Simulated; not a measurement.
# ClLuO4Bi2, PBE: a self-consistent calculation at fixed positions

Program: an electronic-structure code (development build), plane waves with its own PAW datasets. The cell matches entry 1526508 of the Crystallography Open Database, at 0.988 times its volume per atom.

## Input

Lengths are in Å, energies in eV and positions fractional. Keys for the starting density, mixing and convergence are left out.

```yaml
crystal:
  lattice:
    - [3.80826, 0.0, 0.0]
    - [0.0, 3.80826, 0.0]
    - [0.0, 0.0, 8.821392]
  atoms:
    - { symbol: Cl, position: [0.0, 0.0, 0.5] }
    - { symbol: Lu, position: [0.0, 0.0, 0.0] }
    - { symbol: O, position: [0.5, 0.0, 0.848] }
    - { symbol: O, position: [0.0, 0.5, 0.848] }
    - { symbol: O, position: [0.5, 0.0, 0.152] }
    - { symbol: O, position: [0.0, 0.5, 0.152] }
    - { symbol: Bi, position: [0.5, 0.5, 0.7193] }
    - { symbol: Bi, position: [0.5, 0.5, 0.2807] }
kpoints:
  mp_grid: { grid: [5, 5, 2], shift: [0.5, 0.5, 0.0] }
magnetization:
  spin_polarized: false
scf:
  occupations: { method: fermi_dirac }
  lower_state_search: "off"
hamiltonian:
  pseudopotentials: { kind: paw }
  xc: pbe
basis:
  ecutwfc: 420
```

## Result

- Free energy: -42880.6823 eV per cell, -5360.0853 eV per atom (its zero depends on the PAW datasets)
- Energy extrapolated to zero smearing: -42880.6822 eV per cell
- Valence electrons: 86
- k-points at the start of the run: 12
- Spin: not polarised

Electrons near each atom are the smooth valence density's integral over a sphere (radii in Å: Cl 1.28, Lu 1.40, O 0.95, Bi 1.40). The spheres may overlap, only waves up to 11 Å⁻¹ are summed, and the values aren't ionic charges.

| Atom | Electrons |
|---|---|
| Cl 1 | 6.21 |
| Lu 2 | 23.00 |
| O 3 | 5.72 |
| O 4 | 5.72 |
| O 5 | 5.72 |
| O 6 | 5.72 |
| Bi 7 | 12.78 |
| Bi 8 | 12.78 |

Long-wave Fourier components of the smooth valence density, as its integral over the cell times exp(-iG·r), in electrons:

| h k l | d, Å | Re | Im |
|---|---|---|---|
| 0 0 1 | 8.821 | 25.4 | 0.00 |
| 0 0 2 | 4.411 | -1.21 | 0.00 |
| 0 1 0 | 3.808 | 4.75 | 0.00 |
| 1 0 0 | 3.808 | 4.75 | 0.00 |
| 0 1 1 | 3.496 | 18.0 | 0.00 |
| 0 1 -1 | 3.496 | 18.0 | 0.00 |
| 1 0 1 | 3.496 | 18.0 | 0.00 |
| 1 0 -1 | 3.496 | 18.0 | 0.00 |
| 0 0 3 | 2.941 | 4.83 | 0.00 |
| 0 1 2 | 2.882 | 34.0 | 0.00 |
| 0 1 -2 | 2.882 | 34.0 | 0.00 |
| 1 0 2 | 2.882 | 34.0 | 0.00 |
| 1 0 -2 | 2.882 | 34.0 | 0.00 |
| 1 1 0 | 2.693 | 16.2 | 0.00 |

This state isn't known to be the ground state.
